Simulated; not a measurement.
# Li2SnSiS4, a composed functional: a self-consistent calculation at fixed positions

Program: an electronic-structure code (development build), plane waves with its own PAW datasets. The cell is a known structure type with other elements put in, then strained and with its atoms displaced. It was generated, and needn't be a real material.

## Input

Lengths are in Å, energies in eV and positions fractional. Keys for the starting density, mixing and convergence are left out.

```yaml
crystal:
  lattice:
    - [-3.255611, 3.193814, 3.817071]
    - [3.238599, -3.225189, 3.829072]
    - [3.223559, 3.193137, -3.843287]
  atoms:
    - { symbol: Li, position: [0.749693, 0.259685, 0.50161] }
    - { symbol: Li, position: [0.260064, 0.740813, 0.49959] }
    - { symbol: Sn, position: [0.49159, 0.482483, 0.983619] }
    - { symbol: Si, position: [0.986018, 0.005317, 0.983437] }
    - { symbol: S, position: [0.340286, 0.360448, 0.391247] }
    - { symbol: S, position: [0.647222, 0.039638, 0.988573] }
    - { symbol: S, position: [0.96288, 0.979514, 0.618727] }
    - { symbol: S, position: [0.041136, 0.642034, 0.999529] }
kpoints:
  mp_grid: { grid: [4, 4, 4], shift: [0.0, 0.5, 0.0] }
magnetization:
  spin_polarized: false
scf:
  occupations: { method: fermi_dirac }
  lower_state_search: "off"
hamiltonian:
  pseudopotentials: { kind: paw }
  xc: { exchange: r2scan, correlation: pbesol }
basis:
  ecutwfc: 500
```

## Result

- Free energy: -10742.6508 eV per cell, -1342.8313 eV per atom (its zero depends on the PAW datasets)
- Energy extrapolated to zero smearing: -10742.6508 eV per cell
- Valence electrons: 48
- k-points at the start of the run: 32
- Spin: not polarised

Electrons near each atom are the smooth valence density's integral over a sphere (radii in Å: Li 1.40, Sn 1.40, Si 1.40, S 1.32). The spheres may overlap, only waves up to 11 Å⁻¹ are summed, and the values aren't ionic charges.

| Atom | Electrons |
|---|---|
| Li 1 | 2.84 |
| Li 2 | 2.95 |
| Sn 3 | 11.87 |
| Si 4 | 4.05 |
| S 5 | 5.48 |
| S 6 | 5.54 |
| S 7 | 5.54 |
| S 8 | 5.40 |

Long-wave Fourier components of the smooth valence density, as its integral over the cell times exp(-iG·r), in electrons:

| h k l | d, Å | Re | Im |
|---|---|---|---|
| 1 0 -1 | 4.946 | -4.67 | 0.81 |
| 0 1 0 | 4.925 | -5.69 | -1.74 |
| 0 1 -1 | 4.922 | -5.38 | -0.89 |
| 1 0 0 | 4.882 | -5.11 | -0.68 |
| 1 -1 0 | 4.565 | 9.82 | 0.93 |
| 0 0 1 | 4.520 | 10.1 | 1.83 |
| 1 1 -1 | 3.823 | 1.33 | 0.72 |
| 1 -1 -1 | 3.231 | 4.23 | -1.81 |
| 1 -1 1 | 3.193 | 4.14 | 0.05 |
| 0 2 -1 | 2.935 | 11.5 | -7.64 |
| 1 1 -2 | 2.932 | 12.4 | 8.04 |
| 2 0 -1 | 2.927 | 12.3 | -8.73 |
| 1 1 0 | 2.906 | 11.9 | 9.14 |
| 2 -1 -1 | 2.707 | -8.50 | -3.22 |

This state isn't known to be the ground state.
